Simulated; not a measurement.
# Ca3Al7Ag, PBE: a self-consistent calculation at fixed positions

Program: an electronic-structure code (development build), plane waves with its own PAW datasets. The cell is a crystal's, with a point defect. It was generated, and needn't be a real material.

## Input

Lengths are in Å, energies in eV and positions fractional. Keys for the starting density, mixing and convergence are left out.

```yaml
crystal:
  lattice:
    - [2.887519, 5.070692, 0.08099]
    - [-2.816176, 5.029502, 0.12287]
    - [-0.090393, -3.179526, 9.223945]
  atoms:
    - { symbol: Ca, position: [0.080344, 0.230613, 0.46623] }
    - { symbol: Ca, position: [0.863066, 0.8514, 0.537222] }
    - { symbol: Al, position: [0.564754, 0.585344, 0.247626] }
    - { symbol: Al, position: [0.040091, 0.607182, 0.236857] }
    - { symbol: Al, position: [0.579466, 0.07632, 0.249376] }
    - { symbol: Al, position: [0.894597, 0.423529, 0.74283] }
    - { symbol: Al, position: [0.398678, 0.402081, 0.740313] }
    - { symbol: Al, position: [0.394572, 0.884472, 0.709014] }
    - { symbol: Al, position: [0.581528, 0.491503, 0.493536] }
    - { symbol: Ca, position: [0.00906, 0.018438, 0.977051] }
    - { symbol: Ag, position: [0.363355, 0.314962, 0.015665] }
kpoints:
  mp_grid: { grid: [4, 4, 2], shift: [0.0, 0.5, 0.5] }
magnetization:
  spin_polarized: false
scf:
  occupations: { method: fermi_dirac }
  lower_state_search: "off"
hamiltonian:
  pseudopotentials: { kind: paw }
  xc: pbe
basis:
  ecutwfc: 420
```

## Result

- Free energy: -16803.7177 eV per cell, -1527.6107 eV per atom (its zero depends on the PAW datasets)
- Energy extrapolated to zero smearing: -16803.6187 eV per cell
- Valence electrons: 70
- k-points at the start of the run: 16
- Spin: not polarised

Electrons near each atom are the smooth valence density's integral over a sphere (radii in Å: Ca 1.40, Al 1.40, Ag 1.40). The spheres may overlap, only waves up to 11 Å⁻¹ are summed, and the values aren't ionic charges.

| Atom | Electrons |
|---|---|
| Ca 1 | 8.64 |
| Ca 2 | 8.52 |
| Al 3 | 1.98 |
| Al 4 | 1.90 |
| Al 5 | 1.98 |
| Al 6 | 1.98 |
| Al 7 | 1.90 |
| Al 8 | 1.96 |
| Al 9 | 2.21 |
| Ca 10 | 8.29 |
| Ag 11 | 18.06 |

Long-wave Fourier components of the smooth valence density, as its integral over the cell times exp(-iG·r), in electrons:

| h k l | d, Å | Re | Im |
|---|---|---|---|
| 0 0 1 | 9.285 | 5.90 | -0.44 |
| 1 1 -1 | 4.931 | 2.13 | 11.7 |
| 1 0 0 | 4.924 | 4.63 | -9.57 |
| 0 1 0 | 4.886 | 2.09 | -16.7 |
| 1 1 0 | 4.808 | -4.06 | 12.5 |
| 1 0 -1 | 4.693 | -11.2 | -16.9 |
| 0 0 2 | 4.643 | 28.8 | -2.56 |
| 0 1 -1 | 4.604 | -0.32 | -16.0 |
| 0 1 1 | 4.090 | -5.61 | -11.1 |
| 1 0 1 | 4.073 | -13.5 | -12.2 |
| 1 1 -2 | 4.010 | -9.87 | 8.51 |
| 1 1 1 | 3.818 | 3.48 | 14.5 |
| 1 0 -2 | 3.707 | 5.59 | -13.3 |
| 0 1 -2 | 3.635 | 2.47 | -16.3 |

This state isn't known to be the ground state.
